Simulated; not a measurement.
# Zr8O15, r2SCAN: a self-consistent calculation at fixed positions

Program: an electronic-structure code (development build), plane waves with its own PAW datasets. The cell is a crystal's, with a point defect. It was generated, and needn't be a real material.

## Input

Lengths are in Å, energies in eV and positions fractional. Keys for the starting density, mixing and convergence are left out.

```yaml
crystal:
  lattice:
    - [0.0, 5.13593329, 5.13593329]
    - [5.13593329, 0.0, 5.13593329]
    - [5.13593329, 5.13593329, 0.0]
  atoms:
    - { symbol: Zr, position: [0.007254732, 0.007254732, 0.007254732], spin: 0.25 }
    - { symbol: Zr, position: [0.007254732, 0.007254732, 0.478235804], spin: 0.25 }
    - { symbol: Zr, position: [0.007254732, 0.478235804, 0.007254732], spin: 0.25 }
    - { symbol: Zr, position: [0.0, 0.5, 0.5] }
    - { symbol: Zr, position: [0.478235804, 0.007254732, 0.007254732], spin: 0.25 }
    - { symbol: Zr, position: [0.5, 0.0, 0.5] }
    - { symbol: Zr, position: [0.5, 0.5, 0.0] }
    - { symbol: Zr, position: [0.5, 0.5, 0.5] }
    - { symbol: O, position: [0.125, 0.125, 0.125] }
    - { symbol: O, position: [0.125, 0.125, 0.625] }
    - { symbol: O, position: [0.125, 0.625, 0.125] }
    - { symbol: O, position: [0.125, 0.625, 0.625] }
    - { symbol: O, position: [0.625, 0.125, 0.125] }
    - { symbol: O, position: [0.625, 0.125, 0.625] }
    - { symbol: O, position: [0.625, 0.625, 0.125] }
    - { symbol: O, position: [0.625, 0.625, 0.625] }
    - { symbol: O, position: [0.375, 0.375, 0.375] }
    - { symbol: O, position: [0.375, 0.375, 0.875] }
    - { symbol: O, position: [0.375, 0.875, 0.375] }
    - { symbol: O, position: [0.375, 0.875, 0.875] }
    - { symbol: O, position: [0.875, 0.375, 0.375] }
    - { symbol: O, position: [0.875, 0.375, 0.875] }
    - { symbol: O, position: [0.875, 0.875, 0.375] }
kpoints:
  mp_grid: { grid: [3, 3, 3], shift: [0.0, 0.0, 0.0] }
magnetization:
  spin_polarized: true
scf:
  occupations: { method: fermi_dirac }
hamiltonian:
  pseudopotentials: { kind: paw }
  xc: r2scan
basis:
  ecutwfc: 500
total_charge: 1
```

## Result

- Free energy: -42145.7733 eV per cell, -1832.4249 eV per atom (its zero depends on the PAW datasets)
- Energy extrapolated to zero smearing: -42145.7709 eV per cell
- Valence electrons: 185
- k-points at the start of the run: 4
- Spin: collinear
- Total spin moment of the cell: about 0.9 μB

Electrons near each atom are the smooth valence density's integral over a sphere (radii in Å: Zr 1.40, O 0.95). The spheres may overlap, only waves up to 11 Å⁻¹ are summed, and the values aren't ionic charges. The spin moments are the program's own, from other spheres that don't overlap.

| Atom | Electrons | Spin moment, μB |
|---|---|---|
| Zr 1 | 10.02 | 0.04 |
| Zr 2 | 10.02 | 0.04 |
| Zr 3 | 10.02 | 0.04 |
| Zr 4 | 9.98 | 0.00 |
| Zr 5 | 10.02 | 0.04 |
| Zr 6 | 9.98 | 0.00 |
| Zr 7 | 9.98 | 0.00 |
| Zr 8 | 9.98 | 0.00 |
| O 9 | 5.92 | 0.03 |
| O 10 | 5.77 | 0.02 |
| O 11 | 5.77 | 0.02 |
| O 12 | 5.77 | 0.02 |
| O 13 | 5.77 | 0.02 |
| O 14 | 5.77 | 0.02 |
| O 15 | 5.77 | 0.02 |
| O 16 | 5.80 | 0.00 |
| O 17 | 5.80 | 0.01 |
| O 18 | 5.82 | 0.00 |
| O 19 | 5.82 | 0.00 |
| O 20 | 5.82 | 0.00 |
| O 21 | 5.82 | 0.00 |
| O 22 | 5.82 | 0.00 |
| O 23 | 5.82 | 0.00 |

Long-wave Fourier components of the smooth valence density, as its integral over the cell times exp(-iG·r), in electrons:

| h k l | d, Å | Re | Im |
|---|---|---|---|
| 0 0 1 | 5.931 | -3.98 | -6.53 |
| 0 1 0 | 5.931 | -3.98 | -6.53 |
| 1 0 0 | 5.931 | -3.98 | -6.53 |
| 1 1 1 | 5.931 | 3.98 | -6.53 |
| 0 1 1 | 5.136 | 0.00 | -8.67 |
| 1 0 1 | 5.136 | 0.00 | -8.67 |
| 1 1 0 | 5.136 | 0.00 | -8.67 |
| 0 1 -1 | 3.632 | -4.82 | 0.00 |
| 1 0 -1 | 3.632 | -4.82 | 0.00 |
| 1 1 2 | 3.632 | 4.82 | 0.00 |
| 1 2 1 | 3.632 | 4.82 | 0.00 |
| 1 -1 0 | 3.632 | -4.82 | 0.00 |
| 2 1 1 | 3.632 | 4.82 | 0.00 |
| 0 1 2 | 3.097 | 3.05 | -3.83 |

This state isn't known to be the ground state.
